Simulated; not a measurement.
# ScCuGa3, r2SCAN: a self-consistent calculation at fixed positions

Program: an electronic-structure code (development build), plane waves with its own PAW datasets. The cell is a known structure type with other elements put in, then strained and with its atoms displaced. It was generated, and needn't be a real material.

## Input

Lengths are in Å, energies in eV and positions fractional. Keys for the starting density, mixing and convergence are left out.

```yaml
crystal:
  lattice:
    - [0.014931, 3.985067, -0.030282]
    - [4.072887, 0.014931, 0.005712]
    - [2.036634, 2.03857, -5.139109]
  atoms:
    - { symbol: Sc, position: [0.139599, 0.146788, 0.71276] }
    - { symbol: Cu, position: [0.525916, 0.516709, 0.952701] }
    - { symbol: Ga, position: [0.893076, 0.384192, 0.195545] }
    - { symbol: Ga, position: [0.387917, 0.890231, 0.209212] }
    - { symbol: Ga, position: [0.752323, 0.762095, 0.505581] }
kpoints:
  mp_grid: { grid: [5, 5, 4], shift: [0.5, 0.5, 0.5] }
magnetization:
  spin_polarized: false
scf:
  occupations: { method: fermi_dirac }
  lower_state_search: "off"
hamiltonian:
  pseudopotentials: { kind: paw }
  xc: r2scan
basis:
  ecutwfc: 500
```

## Result

- Free energy: -20144.4325 eV per cell, -4028.8865 eV per atom (its zero depends on the PAW datasets)
- Energy extrapolated to zero smearing: -20144.4034 eV per cell
- Valence electrons: 69
- k-points at the start of the run: 50
- Spin: not polarised

Electrons near each atom are the smooth valence density's integral over a sphere (radii in Å: Sc 1.40, Cu 1.40, Ga 1.40). The spheres may overlap, only waves up to 11 Å⁻¹ are summed, and the values aren't ionic charges.

| Atom | Electrons |
|---|---|
| Sc 1 | 9.33 |
| Cu 2 | 18.94 |
| Ga 3 | 12.26 |
| Ga 4 | 12.25 |
| Ga 5 | 12.37 |

Long-wave Fourier components of the smooth valence density, as its integral over the cell times exp(-iG·r), in electrons:

| h k l | d, Å | Re | Im |
|---|---|---|---|
| 0 0 1 | 5.126 | 9.82 | -7.52 |
| 0 1 0 | 3.789 | -10.4 | 5.64 |
| 0 1 1 | 3.781 | -12.8 | -8.54 |
| 1 0 1 | 3.733 | -11.6 | -5.93 |
| 1 0 0 | 3.695 | -10.6 | 6.82 |
| 1 1 1 | 2.859 | 11.4 | -2.90 |
| 1 -1 0 | 2.838 | 11.2 | 0.36 |
| 0 1 -1 | 2.622 | -18.3 | -5.48 |
| 0 1 2 | 2.614 | -17.4 | 4.81 |
| 1 0 2 | 2.614 | -15.6 | 4.57 |
| 1 0 -1 | 2.575 | -15.8 | -4.37 |
| 0 0 2 | 2.563 | 0.93 | -4.77 |
| 1 1 2 | 2.506 | -3.45 | 25.5 |
| 1 -1 1 | 2.496 | -1.20 | 23.6 |

This state isn't known to be the ground state.
